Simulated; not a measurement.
# SmY2, r2SCAN: a self-consistent calculation at fixed positions

Program: an electronic-structure code (development build), plane waves with its own PAW datasets. The cell is a known structure type with other elements put in, at an estimated volume. It was generated, and needn't be a real material.

## Input

Lengths are in Å, energies in eV and positions fractional. Keys for the starting density, mixing and convergence are left out.

```yaml
crystal:
  lattice:
    - [0.0, 4.58818467, 0.0]
    - [4.58818467, 0.0, 0.0]
    - [2.29409233, 2.29409233, -5.52036953]
  atoms:
    - { symbol: Sm, position: [0.0, 0.0, 0.0] }
    - { symbol: "Y", position: [0.75, 0.25, 0.5] }
    - { symbol: "Y", position: [0.25, 0.75, 0.5] }
kpoints:
  mp_grid: { grid: [4, 4, 3], shift: [0.0, 0.0, 0.0] }
magnetization:
  spin_polarized: false
scf:
  occupations: { method: fermi_dirac, width: 0.1405 }
  lower_state_search: standard
hamiltonian:
  pseudopotentials: { kind: paw }
  xc: r2scan
basis:
  ecutwfc: 500
```

## Result

- Free energy: -15970.4844 eV per cell, -5323.4948 eV per atom (its zero depends on the PAW datasets)
- Energy extrapolated to zero smearing: -15970.2256 eV per cell
- Valence electrons: 38
- k-points at the start of the run: 17
- Spin: not polarised

Electrons near each atom are the smooth valence density's integral over a sphere (radii in Å: Sm 1.40, Y 1.40). The spheres may overlap, only waves up to 11 Å⁻¹ are summed, and the values aren't ionic charges.

| Atom | Electrons |
|---|---|
| Sm 1 | 13.67 |
| Y 2 | 8.90 |
| Y 3 | 8.90 |

Long-wave Fourier components of the smooth valence density, as its integral over the cell times exp(-iG·r), in electrons:

| h k l | d, Å | Re | Im |
|---|---|---|---|
| 0 0 1 | 5.520 | -4.09 | 0.00 |
| 0 1 0 | 4.237 | 11.2 | 0.00 |
| 1 0 0 | 4.237 | 11.2 | 0.00 |
| 0 1 1 | 4.237 | 11.2 | 0.00 |
| 1 0 1 | 4.237 | 11.2 | 0.00 |
| 1 1 1 | 3.244 | -1.67 | 0.00 |
| 1 -1 0 | 3.244 | -1.63 | 0.00 |
| 0 1 -1 | 2.871 | 8.13 | 0.00 |
| 1 0 -1 | 2.871 | 8.13 | 0.00 |
| 0 1 2 | 2.871 | 8.13 | 0.00 |
| 1 0 2 | 2.871 | 8.13 | 0.00 |
| 1 1 0 | 2.797 | 17.6 | 0.00 |
| 1 1 2 | 2.797 | 17.6 | 0.00 |
| 1 -1 1 | 2.797 | 17.6 | 0.00 |

This state isn't known to be the ground state.
